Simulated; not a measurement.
# CdNi3N, a composed functional: a self-consistent calculation at fixed positions

Program: an electronic-structure code (development build), plane waves with its own PAW datasets. The cell is strained, with displaced atoms. It was generated, and needn't be a real material.

## Input

Lengths are in Å, energies in eV and positions fractional. Keys for the starting density, mixing and convergence are left out.

```yaml
crystal:
  lattice:
    - [3.858522, -0.026938, 0.004006]
    - [-0.026938, 3.802082, 0.006925]
    - [0.004006, 0.006925, 3.816933]
  atoms:
    - { symbol: Cd, position: [0.995452, 0.005027, 0.996793] }
    - { symbol: Ni, position: [0.013921, 0.502062, 0.502221], spin: 2.0 }
    - { symbol: Ni, position: [0.501457, 0.00519, 0.49763], spin: 2.0 }
    - { symbol: Ni, position: [0.501558, 0.483632, 0.01192], spin: 2.0 }
    - { symbol: "N", position: [0.505401, 0.503194, 0.494926] }
kpoints:
  mp_grid: { grid: [5, 5, 5], shift: [0, 0, 0] }
magnetization:
  spin_polarized: true
scf:
  occupations: { method: fermi_dirac }
hamiltonian:
  pseudopotentials: { kind: paw }
  xc:
    exchange: pbe
    correlation: pbe
    exx: [{ coeff: 0.208, omega: 1.022 }, { coeff: 0.122 }]
basis:
  ecutwfc: 420
```

## Result

- Free energy: -26155.8445 eV per cell, -5231.1689 eV per atom (its zero depends on the PAW datasets)
- Energy extrapolated to zero smearing: -26155.8229 eV per cell
- Valence electrons: 79
- k-points at the start of the run: 63
- Spin: collinear, with every site's spin moment under 0.01 μB

Electrons near each atom are the smooth valence density's integral over a sphere (radii in Å: Cd 1.40, Ni 1.38, N 1.02). The spheres may overlap, only waves up to 11 Å⁻¹ are summed, and the values aren't ionic charges.

| Atom | Electrons |
|---|---|
| Cd 1 | 19.06 |
| Ni 2 | 18.20 |
| Ni 3 | 18.28 |
| Ni 4 | 18.27 |
| N 5 | 5.09 |

Long-wave Fourier components of the smooth valence density, as its integral over the cell times exp(-iG·r), in electrons:

| h k l | d, Å | Re | Im |
|---|---|---|---|
| 1 0 0 | 3.858 | -3.50 | -0.46 |
| 0 0 1 | 3.817 | -3.49 | -0.96 |
| 0 1 0 | 3.802 | -3.38 | -2.26 |
| 1 -1 0 | 2.727 | 2.49 | -0.08 |
| 1 0 1 | 2.716 | 2.63 | 3.11 |
| 1 0 -1 | 2.711 | 2.57 | -0.30 |
| 0 1 1 | 2.699 | 2.50 | -0.59 |
| 1 1 0 | 2.689 | 2.49 | 2.84 |
| 0 1 -1 | 2.689 | 2.68 | -2.48 |
| 1 -1 -1 | 2.220 | 42.2 | -0.49 |
| 1 -1 1 | 2.218 | 41.9 | -1.92 |
| 1 1 1 | 2.203 | 41.9 | -1.17 |
| 1 1 -1 | 2.194 | 41.6 | 0.25 |
| 2 0 0 | 1.929 | 41.2 | -1.81 |

This state isn't known to be the ground state.
